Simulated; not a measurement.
# Ge8Si4, r2SCAN: a self-consistent calculation at fixed positions

Program: an electronic-structure code (development build), plane waves with its own PAW datasets. The cell is a known structure type with other elements put in, at an estimated volume. It was generated, and needn't be a real material.

## Input

Lengths are in Å, energies in eV and positions fractional. Keys for the starting density, mixing and convergence are left out.

```yaml
crystal:
  lattice:
    - [5.729275, 0.0, 0.0]
    - [0.0, 5.729275, 0.0]
    - [0.0, 0.0, 5.729275]
  atoms:
    - { symbol: Ge, position: [0.39047, 0.39047, 0.39047] }
    - { symbol: Ge, position: [0.10953, 0.60953, 0.89047] }
    - { symbol: Ge, position: [0.89047, 0.10953, 0.60953] }
    - { symbol: Ge, position: [0.60953, 0.89047, 0.10953] }
    - { symbol: Ge, position: [0.60953, 0.60953, 0.60953] }
    - { symbol: Ge, position: [0.89047, 0.39047, 0.10953] }
    - { symbol: Ge, position: [0.10953, 0.89047, 0.39047] }
    - { symbol: Ge, position: [0.39047, 0.10953, 0.89047] }
    - { symbol: Si, position: [0.0, 0.0, 0.0] }
    - { symbol: Si, position: [0.5, 0.0, 0.5] }
    - { symbol: Si, position: [0.5, 0.5, 0.0] }
    - { symbol: Si, position: [0.0, 0.5, 0.5] }
kpoints:
  mp_grid: { grid: [3, 3, 3], shift: [0.0, 0.0, 0.0] }
magnetization:
  spin_polarized: false
scf:
  occupations: { method: fermi_dirac }
  lower_state_search: "off"
hamiltonian:
  pseudopotentials: { kind: paw }
  xc: r2scan
basis:
  ecutwfc: 500
```

## Result

- Free energy: -36971.2578 eV per cell, -3080.9381 eV per atom (its zero depends on the PAW datasets)
- Energy extrapolated to zero smearing: -36971.1813 eV per cell
- Valence electrons: 128
- k-points at the start of the run: 4
- Spin: not polarised

Electrons near each atom are the smooth valence density's integral over a sphere (radii in Å: Ge 1.40, Si 1.40). The spheres may overlap, only waves up to 11 Å⁻¹ are summed, and the values aren't ionic charges.

| Atom | Electrons |
|---|---|
| Ge 1 | 13.41 |
| Ge 2 | 13.41 |
| Ge 3 | 13.41 |
| Ge 4 | 13.41 |
| Ge 5 | 13.41 |
| Ge 6 | 13.41 |
| Ge 7 | 13.41 |
| Ge 8 | 13.41 |
| Si 9 | 3.80 |
| Si 10 | 3.80 |
| Si 11 | 3.80 |
| Si 12 | 3.80 |

Long-wave Fourier components of the smooth valence density, as its integral over the cell times exp(-iG·r), in electrons:

| h k l | d, Å | Re | Im |
|---|---|---|---|
| 1 1 1 | 3.308 | -32.1 | 0.00 |
| 1 1 -1 | 3.308 | -32.1 | 0.00 |
| 1 -1 1 | 3.308 | -32.1 | 0.00 |
| 1 -1 -1 | 3.308 | -32.1 | 0.00 |
| 0 0 2 | 2.865 | 18.4 | 0.00 |
| 0 2 0 | 2.865 | 18.4 | 0.00 |
| 2 0 0 | 2.865 | 18.4 | 0.00 |
| 0 2 1 | 2.562 | 43.9 | 0.00 |
| 0 2 -1 | 2.562 | -43.9 | 0.00 |
| 1 0 2 | 2.562 | 43.9 | 0.00 |
| 1 0 -2 | 2.562 | -43.9 | 0.00 |
| 2 1 0 | 2.562 | 43.9 | 0.00 |
| 2 -1 0 | 2.562 | -43.9 | 0.00 |
| 1 1 2 | 2.339 | -31.7 | 0.00 |

This state isn't known to be the ground state.
